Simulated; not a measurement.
# C2H4Cl2F2, BLYP: a self-consistent calculation at fixed positions

Program: an electronic-structure code (development build), plane waves with its own PAW datasets. The cell is strained, with displaced atoms. It was generated, and needn't be a real material.

## Input

Lengths are in Å, energies in eV and positions fractional. Keys for the starting density, mixing and convergence are left out.

```yaml
crystal:
  lattice:
    - [6.952449, 0.080633, -0.238694]
    - [0.049418, 4.090684, -0.053329]
    - [-1.779576, -0.08001, 4.826457]
  atoms:
    - { symbol: C, position: [0.201057, 0.875853, 0.359064] }
    - { symbol: C, position: [0.831648, 0.367143, 0.680405] }
    - { symbol: H, position: [0.142686, 0.645172, 0.25592] }
    - { symbol: H, position: [0.846111, 0.072079, 0.734493] }
    - { symbol: H, position: [0.266674, 0.871772, 0.563283] }
    - { symbol: H, position: [0.723407, 0.415527, 0.426136] }
    - { symbol: Cl, position: [0.361149, 0.968314, 0.162083] }
    - { symbol: Cl, position: [0.63701, 0.504775, 0.826458] }
    - { symbol: F, position: [0.004558, 0.04358, 0.24715] }
    - { symbol: F, position: [0.98556, 0.562404, 0.739856] }
kpoints:
  mp_grid: { grid: [3, 5, 4], shift: [0.0, 0.0, 0.0] }
magnetization:
  spin_polarized: false
scf:
  occupations: { method: tetrahedron }
  lower_state_search: "off"
hamiltonian:
  pseudopotentials: { kind: paw }
  xc: blyp
basis:
  ecutwfc: 420
```

## Result

- Free energy: -4356.3585 eV per cell, -435.6359 eV per atom (its zero depends on the PAW datasets)
- Valence electrons: 40
- k-points at the start of the run: 31
- Spin: not polarised

Electrons near each atom are the smooth valence density's integral over a sphere (radii in Å: C 1.06, H 0.66, Cl 1.28, F 0.96). The spheres may overlap, only waves up to 11 Å⁻¹ are summed, and the values aren't ionic charges.

| Atom | Electrons |
|---|---|
| C 1 | 4.63 |
| C 2 | 4.71 |
| H 3 | 0.91 |
| H 4 | 0.71 |
| H 5 | 1.03 |
| H 6 | 0.72 |
| Cl 7 | 6.29 |
| Cl 8 | 6.29 |
| F 9 | 6.76 |
| F 10 | 6.90 |

Long-wave Fourier components of the smooth valence density, as its integral over the cell times exp(-iG·r), in electrons:

| h k l | d, Å | Re | Im |
|---|---|---|---|
| 1 0 0 | 6.440 | 8.92 | 0.16 |
| 1 0 -1 | 4.790 | 8.34 | 0.03 |
| 0 0 1 | 4.761 | 0.07 | 0.41 |
| 0 1 0 | 4.089 | 0.36 | 2.05 |
| 1 1 0 | 3.472 | 5.51 | -10.3 |
| 1 -1 0 | 3.432 | -4.92 | -9.91 |
| 2 0 -1 | 3.310 | 0.81 | -0.10 |
| 1 0 1 | 3.282 | -13.5 | 0.56 |
| 2 0 0 | 3.220 | 4.88 | 1.13 |
| 1 1 -1 | 3.164 | 0.11 | 6.73 |
| 0 1 -1 | 3.141 | 0.02 | 17.7 |
| 0 1 1 | 3.065 | 0.49 | -17.7 |
| 1 -1 -1 | 3.058 | 0.01 | 6.12 |
| 2 1 -1 | 2.612 | 3.63 | 10.7 |

This state isn't known to be the ground state.
